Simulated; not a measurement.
# Tl4C2, r2SCAN: a self-consistent calculation at fixed positions

Program: an electronic-structure code (development build), plane waves with its own PAW datasets. The cell is a known structure type with other elements put in, at an estimated volume. It was generated, and needn't be a real material.

## Input

Lengths are in Å, energies in eV and positions fractional. Keys for the starting density, mixing and convergence are left out.

```yaml
crystal:
  lattice:
    - [0.0, 0.0, 5.387484]
    - [5.412754, 0.0, 0.0]
    - [2.706377, 5.056537, -2.693742]
  atoms:
    - { symbol: Tl, position: [0.11501, 0.09919, 0.23002] }
    - { symbol: Tl, position: [0.88499, 0.90081, 0.76998] }
    - { symbol: Tl, position: [0.38499, 0.32921, 0.76998] }
    - { symbol: Tl, position: [0.61501, 0.67079, 0.23002] }
    - { symbol: C, position: [0.25, 0.0, 0.0] }
    - { symbol: C, position: [0.75, 0.0, 0.0] }
kpoints:
  mp_grid: { grid: [4, 4, 4], shift: [0.0, 0.0, 0.5] }
magnetization:
  spin_polarized: false
scf:
  occupations: { method: cold, width: 0.0196 }
  lower_state_search: "off"
hamiltonian:
  pseudopotentials: { kind: paw }
  xc: r2scan
basis:
  ecutwfc: 500
```

## Result

- Free energy: -46326.9044 eV per cell, -7721.1507 eV per atom (its zero depends on the PAW datasets)
- Energy extrapolated to zero smearing: -46326.9043 eV per cell
- Valence electrons: 60
- k-points at the start of the run: 17
- Spin: not polarised

Electrons near each atom are the smooth valence density's integral over a sphere (radii in Å: Tl 1.40, C 1.06). The spheres may overlap, only waves up to 11 Å⁻¹ are summed, and the values aren't ionic charges.

| Atom | Electrons |
|---|---|
| Tl 1 | 11.50 |
| Tl 2 | 11.50 |
| Tl 3 | 11.50 |
| Tl 4 | 11.50 |
| C 5 | 3.83 |
| C 6 | 3.83 |

Long-wave Fourier components of the smooth valence density, as its integral over the cell times exp(-iG·r), in electrons:

| h k l | d, Å | Re | Im |
|---|---|---|---|
| 0 0 1 | 5.056 | 11.5 | 0.00 |
| 0 1 0 | 4.772 | 13.1 | 0.00 |
| 0 1 1 | 4.772 | 13.1 | 0.00 |
| 1 1 1 | 3.047 | -27.2 | 0.00 |
| 1 1 -1 | 3.047 | 27.2 | 0.00 |
| 1 -1 0 | 3.047 | 27.2 | 0.00 |
| 1 -1 -2 | 3.047 | -27.2 | 0.00 |
| 0 1 2 | 2.861 | 1.51 | 0.00 |
| 0 1 -1 | 2.861 | 1.51 | 0.00 |
| 0 2 1 | 2.706 | -18.1 | 0.00 |
| 2 0 -1 | 2.694 | 20.0 | 0.00 |
| 0 0 2 | 2.528 | -18.1 | 0.00 |
| 0 2 0 | 2.386 | 1.13 | 0.00 |
| 0 2 2 | 2.386 | 1.13 | 0.00 |

This state isn't known to be the ground state.
